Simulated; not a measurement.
# Ba2Rh4Cl2Sb2, PBEsol: a self-consistent calculation at fixed positions

Program: an electronic-structure code (development build), plane waves with its own PAW datasets. The cell is a known structure type with other elements put in, at an estimated volume. It was generated, and needn't be a real material.

## Input

Lengths are in Å, energies in eV and positions fractional. Keys for the starting density, mixing and convergence are left out.

```yaml
crystal:
  lattice:
    - [6.041582, 0.0, 0.0]
    - [3.020791, -6.607109, 0.0]
    - [0.0, 0.0, -5.695552]
  atoms:
    - { symbol: Ba, position: [0.8711, 0.2578, 0.75] }
    - { symbol: Ba, position: [0.1289, 0.7422, 0.25] }
    - { symbol: Rh, position: [0.2839, 0.0, 0.0] }
    - { symbol: Rh, position: [0.7161, 0.0, 0.5] }
    - { symbol: Rh, position: [0.7161, 0.0, 0.0] }
    - { symbol: Rh, position: [0.2839, 0.0, 0.5] }
    - { symbol: Cl, position: [0.2468, 0.5064, 0.75] }
    - { symbol: Cl, position: [0.7532, 0.4936, 0.25] }
    - { symbol: Sb, position: [0.5694, 0.8612, 0.75] }
    - { symbol: Sb, position: [0.4306, 0.1388, 0.25] }
kpoints:
  mp_grid: { grid: [4, 3, 3], shift: [0.0, 0.5, 0.0] }
magnetization:
  spin_polarized: false
scf:
  occupations: { method: methfessel_paxton, width: 0.0103 }
  lower_state_search: "off"
hamiltonian:
  pseudopotentials: { kind: paw }
  xc: pbesol
basis:
  ecutwfc: 420
```

## Result

- Free energy: -52010.6267 eV per cell, -5201.0627 eV per atom (its zero depends on the PAW datasets)
- Energy extrapolated to zero smearing: -52010.6266 eV per cell
- Valence electrons: 132
- k-points at the start of the run: 14
- Spin: not polarised

Electrons near each atom are the smooth valence density's integral over a sphere (radii in Å: Ba 1.40, Rh 1.40, Cl 1.28, Sb 1.40). The spheres may overlap, only waves up to 11 Å⁻¹ are summed, and the values aren't ionic charges.

| Atom | Electrons |
|---|---|
| Ba 1 | 7.54 |
| Ba 2 | 7.54 |
| Rh 3 | 17.21 |
| Rh 4 | 17.21 |
| Rh 5 | 17.21 |
| Rh 6 | 17.21 |
| Cl 7 | 6.16 |
| Cl 8 | 6.16 |
| Sb 9 | 14.90 |
| Sb 10 | 14.90 |

Long-wave Fourier components of the smooth valence density, as its integral over the cell times exp(-iG·r), in electrons:

| h k l | d, Å | Re | Im |
|---|---|---|---|
| 0 1 0 | 6.607 | 65.4 | 0.00 |
| 1 0 0 | 5.495 | -25.3 | 0.00 |
| 1 1 0 | 5.495 | -25.3 | 0.00 |
| 0 1 1 | 4.314 | -6.23 | 0.00 |
| 0 1 -1 | 4.314 | 6.23 | 0.00 |
| 1 0 1 | 3.954 | -6.79 | 0.00 |
| 1 0 -1 | 3.954 | 6.79 | 0.00 |
| 1 1 1 | 3.954 | 6.79 | 0.00 |
| 1 1 -1 | 3.954 | -6.79 | 0.00 |
| 1 2 0 | 3.559 | -23.1 | 0.00 |
| 1 -1 0 | 3.559 | -23.1 | 0.00 |
| 0 2 0 | 3.304 | 43.1 | 0.00 |
| 2 1 0 | 3.021 | -7.67 | 0.00 |
| 1 2 1 | 3.018 | 28.8 | 0.00 |

This state isn't known to be the ground state.
